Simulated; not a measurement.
# Cd2C2O6Cr2Bi4, a composed functional: a self-consistent calculation at fixed positions

Program: an electronic-structure code (development build), plane waves with its own PAW datasets. The cell is a stack of two films. It was generated, and needn't be a real material.

## Input

Lengths are in Å, energies in eV and positions fractional. Keys for the starting density, mixing and convergence are left out.

```yaml
crystal:
  lattice:
    - [6.018787, -0.181941, -0.055837]
    - [-0.151029, 4.972028, 0.080193]
    - [-0.06593, 0.114069, 7.277826]
  atoms:
    - { symbol: Cd, position: [0.694958, 0.80061, 0.120478] }
    - { symbol: Cd, position: [0.177744, 0.29123, 0.119249] }
    - { symbol: C, position: [0.284813, 0.795266, 0.363207] }
    - { symbol: C, position: [0.772705, 0.290757, 0.361161] }
    - { symbol: O, position: [0.277984, 0.294248, 0.355572] }
    - { symbol: O, position: [0.444204, 0.051088, 0.127273] }
    - { symbol: O, position: [0.43861, 0.5422, 0.120245] }
    - { symbol: O, position: [0.77462, 0.806209, 0.359089] }
    - { symbol: O, position: [0.94034, 0.553381, 0.117452] }
    - { symbol: O, position: [0.944688, 0.04944, 0.123574] }
    - { symbol: Cr, position: [0.105952, 0.435539, 0.745181] }
    - { symbol: Cr, position: [0.108037, 0.932432, 0.746674] }
    - { symbol: Bi, position: [0.756885, 0.192104, 0.886443] }
    - { symbol: Bi, position: [0.756046, 0.696454, 0.602994] }
    - { symbol: Bi, position: [0.45632, 0.187766, 0.608661] }
    - { symbol: Bi, position: [0.45207, 0.694843, 0.889003] }
kpoints:
  mp_grid: { grid: [3, 4, 3], shift: [0.0, 0.0, 0.0] }
magnetization:
  spin_polarized: false
scf:
  occupations: { method: tetrahedron }
  lower_state_search: "off"
hamiltonian:
  pseudopotentials: { kind: paw }
  xc: { exchange: { pbe: 0.85, rpbe: 0.15 }, correlation: pbesol }
basis:
  ecutwfc: 420
```

## Result

- Free energy: -76827.8828 eV per cell, -4801.7427 eV per atom (its zero depends on the PAW datasets)
- Valence electrons: 172
- k-points at the start of the run: 19
- Spin: not polarised

Electrons near each atom are the smooth valence density's integral over a sphere (radii in Å: Cd 1.40, C 1.06, O 0.95, Cr 1.40, Bi 1.40). The spheres may overlap, only waves up to 11 Å⁻¹ are summed, and the values aren't ionic charges.

| Atom | Electrons |
|---|---|
| Cd 1 | 20.64 |
| Cd 2 | 20.29 |
| C 3 | 2.92 |
| C 4 | 2.99 |
| O 5 | 5.65 |
| O 6 | 5.61 |
| O 7 | 5.95 |
| O 8 | 5.90 |
| O 9 | 5.60 |
| O 10 | 5.86 |
| Cr 11 | 13.60 |
| Cr 12 | 13.59 |
| Bi 13 | 13.25 |
| Bi 14 | 13.46 |
| Bi 15 | 13.14 |
| Bi 16 | 13.83 |

Long-wave Fourier components of the smooth valence density, as its integral over the cell times exp(-iG·r), in electrons:

| h k l | d, Å | Re | Im |
|---|---|---|---|
| 0 0 1 | 7.274 | 30.2 | 3.54 |
| 1 0 0 | 6.010 | -1.76 | 2.89 |
| 0 1 0 | 4.963 | 2.06 | -0.10 |
| 1 0 -1 | 4.672 | -3.73 | -4.45 |
| 1 0 1 | 4.595 | 6.30 | 4.62 |
| 0 1 1 | 4.160 | -0.65 | -1.18 |
| 0 1 -1 | 4.042 | 0.33 | 0.24 |
| 1 -1 0 | 3.945 | 27.7 | 20.6 |
| 1 1 0 | 3.719 | -34.2 | -0.43 |
| 0 0 2 | 3.637 | -14.1 | -35.5 |
| 1 -1 -1 | 3.521 | -10.8 | 52.5 |
| 1 -1 1 | 3.417 | 14.9 | 11.4 |
| 1 1 1 | 3.328 | 2.75 | 13.0 |
| 1 1 -1 | 3.294 | 2.84 | -32.6 |

This state isn't known to be the ground state.
